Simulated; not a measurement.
# Al2Nd4, r2SCAN: a self-consistent calculation at fixed positions

Program: an electronic-structure code (development build), plane waves with its own PAW datasets. The cell is disordered. It was generated, and needn't be a real material.

## Input

Lengths are in Å, energies in eV and positions fractional. Keys for the starting density, mixing and convergence are left out.

```yaml
crystal:
  lattice:
    - [4.707337, 0.384347, 0.095792]
    - [0.105524, 5.531011, -0.204215]
    - [0.765895, -0.340271, 5.402074]
  atoms:
    - { symbol: Al, position: [0.573774, 0.968237, 0.546833] }
    - { symbol: Al, position: [0.537291, 0.847687, 0.148462] }
    - { symbol: Nd, position: [0.685716, 0.543605, 0.736655] }
    - { symbol: Nd, position: [0.039912, 0.681896, 0.2576] }
    - { symbol: Nd, position: [0.587489, 0.311937, 0.228156] }
    - { symbol: Nd, position: [0.028716, 0.002263, 0.794377] }
kpoints:
  mp_grid: { grid: [4, 4, 4], shift: [0.5, 0.5, 0.5] }
magnetization:
  spin_polarized: false
scf:
  occupations: { method: cold, width: 0.0214 }
hamiltonian:
  pseudopotentials: { kind: paw }
  xc: r2scan
basis:
  ecutwfc: 500
```

## Result

- Free energy: -30446.7249 eV per cell, -5074.4542 eV per atom (its zero depends on the PAW datasets)
- Energy extrapolated to zero smearing: -30446.7251 eV per cell
- Valence electrons: 62
- k-points at the start of the run: 32
- Spin: not polarised

Electrons near each atom are the smooth valence density's integral over a sphere (radii in Å: Al 1.40, Nd 1.40). The spheres may overlap, only waves up to 11 Å⁻¹ are summed, and the values aren't ionic charges.

| Atom | Electrons |
|---|---|
| Al 1 | 2.68 |
| Al 2 | 2.81 |
| Nd 3 | 11.88 |
| Nd 4 | 11.94 |
| Nd 5 | 11.91 |
| Nd 6 | 11.79 |

Long-wave Fourier components of the smooth valence density, as the integral over the cell of the density times exp(-iG·r), in electrons:

| h k l | d, Å | Re | Im |
|---|---|---|---|
| 0 1 0 | 5.473 | -5.16 | 4.66 |
| 0 0 1 | 5.366 | 2.31 | -1.36 |
| 1 0 0 | 4.636 | 3.89 | 11.2 |
| 0 1 -1 | 4.069 | 3.67 | -8.11 |
| 1 0 1 | 3.837 | -2.41 | 3.55 |
| 1 1 0 | 3.759 | 12.5 | 2.86 |
| 0 1 1 | 3.631 | 0.42 | 4.94 |
| 1 -1 0 | 3.350 | 5.31 | -18.8 |
| 1 0 -1 | 3.252 | 4.49 | -3.97 |
| 1 1 1 | 3.164 | 21.6 | 3.30 |
| 1 -1 1 | 3.119 | -3.38 | 15.6 |
| 1 1 -1 | 3.000 | -14.7 | -3.04 |
| 0 2 0 | 2.736 | 2.95 | -3.11 |
| 0 0 2 | 2.683 | -20.9 | 0.66 |

This state isn't known to be the ground state. Spin polarisation was switched off, and a magnetic state may lie much lower.
